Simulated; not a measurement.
# Cr2GaSi2, PBE0: a self-consistent calculation at fixed positions

Program: an electronic-structure code (development build), plane waves with its own PAW datasets. The cell is a known structure type with other elements put in, at an estimated volume. It was generated, and needn't be a real material.

## Input

Lengths are in Å, energies in eV and positions fractional. Keys for the starting density, mixing and convergence are left out.

```yaml
crystal:
  lattice:
    - [3.330821, 0.0, 0.0]
    - [1.66541, -6.265941, 0.0]
    - [0.0, 0.0, -3.365067]
  atoms:
    - { symbol: Cr, position: [0.14686, 0.70628, 0.0] }
    - { symbol: Cr, position: [0.85314, 0.29372, 0.0] }
    - { symbol: Ga, position: [0.5, 0.0, 0.5] }
    - { symbol: Si, position: [0.29401, 0.41198, 0.5] }
    - { symbol: Si, position: [0.70599, 0.58802, 0.5] }
kpoints:
  mp_grid: { grid: [4, 2, 4], shift: [0, 0, 0] }
magnetization:
  spin_polarized: false
scf:
  occupations: { method: fermi_dirac }
hamiltonian:
  pseudopotentials: { kind: paw }
  xc: pbe0
basis:
  ecutwfc: 420
```

## Result

The hybrid ran on the mesh above. Its free energy and density were then corrected to a 6×3×5 mesh, by adding the change that a PBE run showed between the two meshes.

- Free energy: -11805.0361 eV per cell, -2361.0072 eV per atom (its zero depends on the PAW datasets)
- Valence electrons: 49
- k-points at the start of the run: 18
- Spin: not polarised

Electrons near each atom are the smooth valence density's integral over a sphere (radii in Å: Cr 1.40, Ga 1.40, Si 1.40). The spheres may overlap, only waves up to 11 Å⁻¹ are summed, and the values aren't ionic charges.

| Atom | Electrons |
|---|---|
| Cr 1 | 13.58 |
| Cr 2 | 13.58 |
| Ga 3 | 11.87 |
| Si 4 | 4.59 |
| Si 5 | 4.59 |

Long-wave Fourier components of the smooth valence density, as its integral over the cell times exp(-iG·r), in electrons:

| h k l | d, Å | Re | Im |
|---|---|---|---|
| 0 1 0 | 6.266 | -0.26 | 0.00 |
| 0 0 1 | 3.365 | 7.67 | 0.00 |
| 1 0 0 | 3.219 | 1.74 | 0.00 |
| 1 1 0 | 3.219 | 1.74 | 0.00 |
| 0 2 0 | 3.133 | -5.91 | 0.00 |
| 0 1 1 | 2.965 | -12.2 | 0.00 |
| 0 1 -1 | 2.965 | -12.2 | 0.00 |
| 1 2 0 | 2.604 | -23.1 | 0.00 |
| 1 -1 0 | 2.604 | -23.1 | 0.00 |
| 1 0 1 | 2.326 | 17.1 | 0.00 |
| 1 0 -1 | 2.326 | 17.1 | 0.00 |
| 1 1 1 | 2.326 | 17.1 | 0.00 |
| 1 1 -1 | 2.326 | 17.1 | 0.00 |
| 0 2 1 | 2.293 | -20.8 | 0.00 |

This state isn't known to be the ground state.
